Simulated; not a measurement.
# Rb2F6V2, PBE +U: a self-consistent calculation at fixed positions

Program: an electronic-structure code (development build), plane waves with its own PAW datasets. The cell matches entry 4344528 of the Crystallography Open Database, at 0.996 times its volume per atom.

## Input

Lengths are in Å, energies in eV and positions fractional. Keys for the starting density, mixing and convergence are left out.

```yaml
crystal:
  lattice:
    - [4.17703307, 0.0, 4.17703307]
    - [0.0, 4.17703307, 0.0]
    - [4.17703307, 0.0, -4.17703307]
  atoms:
    - { symbol: Rb, position: [0.0, 0.0, 0.0] }
    - { symbol: Rb, position: [0.5, 0.0, 0.5] }
    - { symbol: F, position: [0.25, 0.5, 0.25] }
    - { symbol: F, position: [0.75, 0.5, 0.75] }
    - { symbol: F, position: [0.25, 0.5, 0.75] }
    - { symbol: F, position: [0.75, 0.5, 0.25] }
    - { symbol: F, position: [0.0, 0.0, 0.5] }
    - { symbol: F, position: [0.5, 0.0, 0.0] }
    - { symbol: V, position: [0.0, 0.5, 0.5] }
    - { symbol: V, position: [0.5, 0.5, 0.0] }
kpoints:
  mp_grid: { grid: [3, 4, 3], shift: [0.5, 0.0, 0.5] }
magnetization:
  spin_polarized: true
scf:
  occupations: { method: fermi_dirac }
hamiltonian:
  pseudopotentials: { kind: paw }
  xc: pbe
  hubbard:
    projectors: all-electron-ortho-atomic
    sites: [{ species: V, l: d, u_eff: 5.6 }]
basis:
  ecutwfc: 420
```

## Result

- Free energy: -17216.4584 eV per cell, -1721.6458 eV per atom (its zero depends on the PAW datasets)
- Energy extrapolated to zero smearing: -17216.4584 eV per cell
- Valence electrons: 86
- k-points at the start of the run: 19 (the crystal's symmetry wasn't imposed)
- Spin: collinear
- Total spin moment of the cell: about 0.0 μB

Electrons near each atom are the smooth valence density's integral over a sphere (radii in Å: Rb 1.40, F 0.96, V 1.40). The spheres may overlap, only waves up to 11 Å⁻¹ are summed, and the values aren't ionic charges. The spin moments are the program's own, from other spheres that don't overlap.

| Atom | Electrons | Spin moment, μB |
|---|---|---|
| Rb 1 | 7.49 | 0.00 |
| Rb 2 | 7.49 | 0.00 |
| F 3 | 6.75 | 0.00 |
| F 4 | 6.75 | 0.00 |
| F 5 | 6.75 | 0.00 |
| F 6 | 6.75 | 0.00 |
| F 7 | 6.75 | -0.02 |
| F 8 | 6.75 | 0.02 |
| V 9 | 12.20 | -2.27 |
| V 10 | 12.20 | 2.27 |

Long-wave Fourier components of the smooth valence density, as its integral over the cell times exp(-iG·r), in electrons:

| h k l | d, Å | Re | Im |
|---|---|---|---|
| 0 1 0 | 4.177 | -20.8 | 0.00 |
| 1 0 1 | 4.177 | -20.8 | 0.00 |
| 1 0 -1 | 4.177 | -20.8 | 0.00 |
| 0 0 2 | 2.954 | 13.7 | 0.00 |
| 1 1 1 | 2.954 | 13.7 | 0.00 |
| 1 1 -1 | 2.954 | 13.7 | 0.00 |
| 1 -1 1 | 2.954 | 13.7 | 0.00 |
| 1 -1 -1 | 2.954 | 13.7 | 0.00 |
| 2 0 0 | 2.954 | 13.7 | 0.00 |
| 0 1 2 | 2.412 | 20.4 | 0.00 |
| 0 1 -2 | 2.412 | 20.4 | 0.00 |
| 2 1 0 | 2.412 | 20.4 | 0.00 |
| 2 -1 0 | 2.412 | 20.4 | 0.00 |
| 0 2 0 | 2.088 | 41.6 | 0.00 |

This state isn't known to be the ground state.
